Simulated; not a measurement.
# K2In2Os2, a composed functional: a self-consistent calculation at fixed positions

Program: an electronic-structure code (development build), plane waves with its own PAW datasets. The cell is a known structure type with other elements put in, at an estimated volume. It was generated, and needn't be a real material.

## Input

Lengths are in Å, energies in eV and positions fractional. Keys for the starting density, mixing and convergence are left out.

```yaml
crystal:
  lattice:
    - [2.056415, 3.561815, 0.0]
    - [-2.056415, 3.561815, 0.0]
    - [0.0, 0.0, 12.42453]
  atoms:
    - { symbol: K, position: [0.3333, 0.3334, 0.7018] }
    - { symbol: K, position: [0.6666, 0.6667, 0.2018] }
    - { symbol: In, position: [0.0, 0.0, 0.0] }
    - { symbol: In, position: [0.0, 0.0, 0.5] }
    - { symbol: Os, position: [0.3333, 0.3334, 0.3923] }
    - { symbol: Os, position: [0.6666, 0.6667, 0.8923] }
kpoints:
  mp_grid: { grid: [5, 5, 2], shift: [0.0, 0.0, 0.5] }
magnetization:
  spin_polarized: false
scf:
  occupations: { method: fermi_dirac }
  lower_state_search: "off"
hamiltonian:
  pseudopotentials: { kind: paw }
  xc: { exchange: r2scan, correlation: pbesol }
basis:
  ecutwfc: 500
```

## Result

- Free energy: -37145.8253 eV per cell, -6190.9709 eV per atom (its zero depends on the PAW datasets)
- Energy extrapolated to zero smearing: -37145.6429 eV per cell
- Valence electrons: 76
- k-points at the start of the run: 15
- Spin: not polarised

Electrons near each atom are the smooth valence density's integral over a sphere (radii in Å: K 1.40, In 1.40, Os 1.40). The spheres may overlap, only waves up to 11 Å⁻¹ are summed, and the values aren't ionic charges.

| Atom | Electrons |
|---|---|
| K 1 | 7.88 |
| K 2 | 7.88 |
| In 3 | 11.51 |
| In 4 | 11.51 |
| Os 5 | 14.57 |
| Os 6 | 14.57 |

Long-wave Fourier components of the smooth valence density, as its integral over the cell times exp(-iG·r), in electrons:

| h k l | d, Å | Re | Im |
|---|---|---|---|
| 0 0 2 | 6.212 | 16.2 | 18.8 |
| 0 1 0 | 3.562 | 0.85 | 0.01 |
| 1 0 0 | 3.562 | 0.85 | -0.01 |
| 1 1 0 | 3.562 | 0.86 | 0.00 |
| 0 1 1 | 3.424 | -1.83 | 16.9 |
| 0 1 -1 | 3.424 | 1.84 | 16.9 |
| 1 0 1 | 3.424 | -1.84 | 16.9 |
| 1 0 -1 | 3.424 | 1.83 | 16.9 |
| 1 1 1 | 3.424 | 1.83 | -16.9 |
| 1 1 -1 | 3.424 | -1.83 | -16.9 |
| 0 0 4 | 3.106 | 2.35 | 17.6 |
| 0 1 2 | 3.090 | 17.6 | -6.16 |
| 0 1 -2 | 3.090 | 17.6 | 6.16 |
| 1 0 2 | 3.090 | 17.6 | -6.16 |

This state isn't known to be the ground state.
